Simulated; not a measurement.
# Mg2Ir2In8, r2SCAN: a self-consistent calculation at fixed positions

Program: an electronic-structure code (development build), plane waves with its own PAW datasets. The cell is a known structure type with other elements put in, at an estimated volume. It was generated, and needn't be a real material.

## Input

Lengths are in Å, energies in eV and positions fractional. Keys for the starting density, mixing and convergence are left out.

```yaml
crystal:
  lattice:
    - [4.32339, 0.0, 0.0]
    - [2.161695, -8.083551, 0.0]
    - [0.0, 0.0, -6.92364]
  atoms:
    - { symbol: Mg, position: [0.3748, 0.2504, 0.75] }
    - { symbol: Mg, position: [0.6252, 0.7496, 0.25] }
    - { symbol: Ir, position: [0.71906, 0.56188, 0.75] }
    - { symbol: Ir, position: [0.28094, 0.43812, 0.25] }
    - { symbol: In, position: [0.18587, 0.62826, 0.9552] }
    - { symbol: In, position: [0.81413, 0.37174, 0.4552] }
    - { symbol: In, position: [0.81413, 0.37174, 0.0448] }
    - { symbol: In, position: [0.18587, 0.62826, 0.5448] }
    - { symbol: In, position: [0.56541, 0.86918, 0.75] }
    - { symbol: In, position: [0.43459, 0.13082, 0.25] }
    - { symbol: In, position: [0.0, 0.0, 0.0] }
    - { symbol: In, position: [0.0, 0.0, 0.5] }
kpoints:
  mp_grid: { grid: [4, 3, 3], shift: [0.5, 0.5, 0.0] }
magnetization:
  spin_polarized: false
scf:
  occupations: { method: fermi_dirac, width: 0.0656 }
  lower_state_search: "off"
hamiltonian:
  pseudopotentials: { kind: paw }
  xc: r2scan
basis:
  ecutwfc: 500
```

## Result

- Free energy: -72644.8182 eV per cell, -6053.7348 eV per atom (its zero depends on the PAW datasets)
- Energy extrapolated to zero smearing: -72644.7861 eV per cell
- Valence electrons: 158
- k-points at the start of the run: 12
- Spin: not polarised

Electrons near each atom are the smooth valence density's integral over a sphere (radii in Å: Mg 1.40, Ir 1.40, In 1.40). The spheres may overlap, only waves up to 11 Å⁻¹ are summed, and the values aren't ionic charges.

| Atom | Electrons |
|---|---|
| Mg 1 | 8.70 |
| Mg 2 | 8.70 |
| Ir 3 | 16.42 |
| Ir 4 | 16.42 |
| In 5 | 11.80 |
| In 6 | 11.80 |
| In 7 | 11.80 |
| In 8 | 11.80 |
| In 9 | 11.68 |
| In 10 | 11.68 |
| In 11 | 11.54 |
| In 12 | 11.54 |

Long-wave Fourier components of the smooth valence density, as its integral over the cell times exp(-iG·r), in electrons:

| h k l | d, Å | Re | Im |
|---|---|---|---|
| 0 1 0 | 8.084 | -22.2 | 0.00 |
| 0 1 1 | 5.258 | -17.7 | 0.00 |
| 0 1 -1 | 5.258 | 17.7 | 0.00 |
| 1 0 0 | 4.177 | 0.38 | 0.00 |
| 1 1 0 | 4.177 | 0.39 | 0.00 |
| 0 2 0 | 4.042 | 18.2 | 0.00 |
| 1 0 1 | 3.576 | -10.4 | 0.00 |
| 1 0 -1 | 3.576 | 10.4 | 0.00 |
| 1 1 1 | 3.576 | 10.4 | 0.00 |
| 1 1 -1 | 3.576 | -10.4 | 0.00 |
| 0 2 1 | 3.490 | 8.48 | 0.00 |
| 0 2 -1 | 3.490 | -8.48 | 0.00 |
| 0 0 2 | 3.462 | -9.05 | 0.00 |
| 1 2 0 | 3.372 | 2.66 | 0.00 |

This state isn't known to be the ground state.
